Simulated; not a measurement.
# Zn2P2Ca, r2SCAN: a self-consistent calculation at fixed positions

Program: an electronic-structure code (development build), plane waves with its own PAW datasets. The cell matches entry 7221217 of the Crystallography Open Database, at 1.025 times its volume per atom.

## Input

Lengths are in Å, energies in eV and positions fractional. Keys for the starting density, mixing and convergence are left out.

```yaml
crystal:
  lattice:
    - [2.035873, 3.526235, 0.0]
    - [-2.035873, 3.526235, 0.0]
    - [0.0, 0.0, 6.89313]
  atoms:
    - { symbol: Zn, position: [0.3333, 0.3334, 0.6318] }
    - { symbol: Zn, position: [0.6667, 0.6666, 0.3682] }
    - { symbol: P, position: [0.3333, 0.3334, 0.2606] }
    - { symbol: P, position: [0.6667, 0.6666, 0.7394] }
    - { symbol: Ca, position: [0.0, 0.0, 0.0] }
kpoints:
  mp_grid: { grid: [5, 5, 3], shift: [0.0, 0.0, 0.0] }
magnetization:
  spin_polarized: false
scf:
  occupations: { method: cold, width: 0.0413 }
  lower_state_search: "off"
hamiltonian:
  pseudopotentials: { kind: paw }
  xc: r2scan
basis:
  ecutwfc: 500
```

## Result

- Free energy: -9995.4998 eV per cell, -1999.1000 eV per atom (its zero depends on the PAW datasets)
- Energy extrapolated to zero smearing: -9995.4998 eV per cell
- Valence electrons: 44
- k-points at the start of the run: 24
- Spin: not polarised

Electrons near each atom are the smooth valence density's integral over a sphere (radii in Å: Zn 1.40, P 1.39, Ca 1.40). The spheres may overlap, only waves up to 11 Å⁻¹ are summed, and the values aren't ionic charges.

| Atom | Electrons |
|---|---|
| Zn 1 | 11.31 |
| Zn 2 | 11.31 |
| P 3 | 4.66 |
| P 4 | 4.66 |
| Ca 5 | 8.43 |

Long-wave Fourier components of the smooth valence density, as its integral over the cell times exp(-iG·r), in electrons:

| h k l | d, Å | Re | Im |
|---|---|---|---|
| 0 0 1 | 6.893 | -6.86 | 0.00 |
| 0 1 0 | 3.526 | -5.31 | 0.00 |
| 1 0 0 | 3.526 | -5.30 | 0.00 |
| 1 1 0 | 3.526 | -5.30 | 0.00 |
| 0 0 2 | 3.447 | -0.10 | 0.00 |
| 0 1 1 | 3.139 | 19.3 | 0.00 |
| 0 1 -1 | 3.139 | 4.22 | 0.00 |
| 1 0 1 | 3.139 | 19.3 | 0.00 |
| 1 0 -1 | 3.139 | 4.21 | 0.00 |
| 1 1 1 | 3.139 | 4.21 | 0.00 |
| 1 1 -1 | 3.139 | 19.3 | 0.00 |
| 0 1 2 | 2.465 | -6.38 | 0.00 |
| 0 1 -2 | 2.465 | 19.0 | 0.00 |
| 1 0 2 | 2.465 | -6.39 | 0.00 |

This state isn't known to be the ground state.
